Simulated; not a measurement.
# O, PBE: a self-consistent calculation at fixed positions

Program: an electronic-structure code (development build), plane waves with its own PAW datasets. The system is an isolated atom, molecule or cluster in a periodic box.

## Input

Lengths are in Å, energies in eV and positions fractional. Keys for the starting density, mixing and convergence are left out.

```yaml
crystal:
  lattice:
    - [8.708772, 0.0, 0.0]
    - [0.0, 6.129219, 0.0]
    - [0.0, 0.0, 7.292955]
  atoms:
    - { symbol: O, position: [0.225302, 0.502447, 0.351135] }
kpoints:
  mp_grid: { grid: [1, 1, 1], shift: [0.0, 0.0, 0.0] }
magnetization:
  spin_polarized: false
scf:
  occupations: { method: fermi_dirac }
  lower_state_search: "off"
hamiltonian:
  pseudopotentials: { kind: paw }
  xc: pbe
basis:
  ecutwfc: 420
```

## Result

- Free energy: -560.3352 eV per cell, -560.3352 eV per atom (its zero depends on the PAW datasets)
- Energy extrapolated to zero smearing: -560.1442 eV per cell
- Valence electrons: 6
- k-points at the start of the run: 1
- Spin: not polarised

Electrons near each atom are the smooth valence density's integral over a sphere (radii in Å: O 0.95). The spheres may overlap, only waves up to 11 Å⁻¹ are summed, and the values aren't ionic charges.

| Atom | Electrons |
|---|---|
| O 1 | 5.00 |

Long-wave Fourier components of the smooth valence density, as its integral over the cell times exp(-iG·r), in electrons:

| h k l | d, Å | Re | Im |
|---|---|---|---|
| 1 0 0 | 8.709 | 0.89 | -5.66 |
| 0 0 1 | 7.293 | -3.33 | -4.52 |
| 0 1 0 | 6.129 | -5.47 | 0.08 |
| 1 0 1 | 5.591 | -4.76 | 2.48 |
| 1 0 -1 | 5.591 | 3.77 | 3.81 |
| 1 1 0 | 5.012 | -0.73 | 5.18 |
| 1 -1 0 | 5.012 | -0.89 | 5.15 |
| 0 1 1 | 4.692 | 3.11 | 4.08 |
| 0 1 -1 | 4.692 | 2.98 | -4.17 |
| 2 0 0 | 4.354 | -4.77 | -1.53 |
| 1 1 1 | 4.131 | 4.32 | -2.34 |
| 1 1 -1 | 4.131 | -3.51 | -3.44 |
| 1 -1 1 | 4.131 | 4.39 | -2.20 |
| 1 -1 -1 | 4.131 | -3.40 | -3.54 |

This state isn't known to be the ground state.
